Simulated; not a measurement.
# Cl2O8As2Ir4, PBE: a self-consistent calculation at fixed positions

Program: an electronic-structure code (development build), plane waves with its own PAW datasets. The cell is a known structure type with other elements put in, then strained and with its atoms displaced. It was generated, and needn't be a real material.

## Input

Lengths are in Å, energies in eV and positions fractional. Keys for the starting density, mixing and convergence are left out.

```yaml
crystal:
  lattice:
    - [6.98985, 0.016825, -0.209136]
    - [0.016123, 6.979903, 0.02082]
    - [-0.247832, 0.015336, 4.984086]
  atoms:
    - { symbol: Cl, position: [0.237083, 0.259921, 0.831824] }
    - { symbol: Cl, position: [0.747006, 0.768471, 0.137764] }
    - { symbol: O, position: [0.426496, 0.744998, 0.670699] }
    - { symbol: O, position: [0.532996, 0.240416, 0.317252] }
    - { symbol: As, position: [0.229512, 0.794246, 0.530516] }
    - { symbol: As, position: [0.766565, 0.230766, 0.49355] }
    - { symbol: O, position: [0.06392, 0.750088, 0.730784] }
    - { symbol: O, position: [0.949961, 0.235301, 0.233377] }
    - { symbol: O, position: [0.211069, 0.55476, 0.30058] }
    - { symbol: O, position: [0.817374, 0.045339, 0.751719] }
    - { symbol: O, position: [0.812177, 0.425255, 0.697229] }
    - { symbol: O, position: [0.200538, 0.949584, 0.307415] }
    - { symbol: Ir, position: [0.009059, 0.996742, 0.003835] }
    - { symbol: Ir, position: [0.990997, 0.48684, 0.97758] }
    - { symbol: Ir, position: [0.259842, 0.263833, 0.333786] }
    - { symbol: Ir, position: [0.749066, 0.750369, 0.669216] }
kpoints:
  mp_grid: { grid: [3, 3, 4], shift: [0.0, 0.5, 0.5] }
magnetization:
  spin_polarized: false
scf:
  occupations: { method: fermi_dirac }
  lower_state_search: "off"
hamiltonian:
  pseudopotentials: { kind: paw }
  xc: pbe
basis:
  ecutwfc: 420
```

## Result

- Free energy: -64131.5750 eV per cell, -4008.2234 eV per atom (its zero depends on the PAW datasets)
- Energy extrapolated to zero smearing: -64131.4038 eV per cell
- Valence electrons: 160
- k-points at the start of the run: 18
- Spin: not polarised

Electrons near each atom are the smooth valence density's integral over a sphere (radii in Å: Cl 1.28, O 0.95, As 1.40, Ir 1.40). The spheres may overlap, only waves up to 11 Å⁻¹ are summed, and the values aren't ionic charges.

| Atom | Electrons |
|---|---|
| Cl 1 | 6.29 |
| Cl 2 | 6.29 |
| O 3 | 5.92 |
| O 4 | 5.71 |
| As 5 | 17.66 |
| As 6 | 15.48 |
| O 7 | 5.86 |
| O 8 | 5.68 |
| O 9 | 5.61 |
| O 10 | 5.87 |
| O 11 | 5.87 |
| O 12 | 6.03 |
| Ir 13 | 16.50 |
| Ir 14 | 16.10 |
| Ir 15 | 16.08 |
| Ir 16 | 15.81 |

Long-wave Fourier components of the smooth valence density, as its integral over the cell times exp(-iG·r), in electrons:

| h k l | d, Å | Re | Im |
|---|---|---|---|
| 0 1 0 | 6.980 | 5.44 | -1.75 |
| 1 0 0 | 6.971 | 40.1 | -2.21 |
| 0 0 1 | 4.974 | -14.8 | 4.22 |
| 1 1 0 | 4.945 | 2.08 | -1.22 |
| 1 -1 0 | 4.920 | 1.05 | 0.16 |
| 1 0 -1 | 4.211 | 49.0 | -0.90 |
| 0 1 1 | 4.063 | -30.9 | -2.57 |
| 0 1 -1 | 4.039 | 26.4 | 0.33 |
| 1 0 1 | 3.905 | 1.86 | 7.67 |
| 1 -1 -1 | 3.609 | 18.3 | 8.40 |
| 1 1 -1 | 3.602 | -21.1 | -1.41 |
| 0 2 0 | 3.490 | -32.2 | 8.09 |
| 2 0 0 | 3.485 | -29.3 | 3.13 |
| 1 1 1 | 3.419 | -13.3 | 0.15 |

This state isn't known to be the ground state.
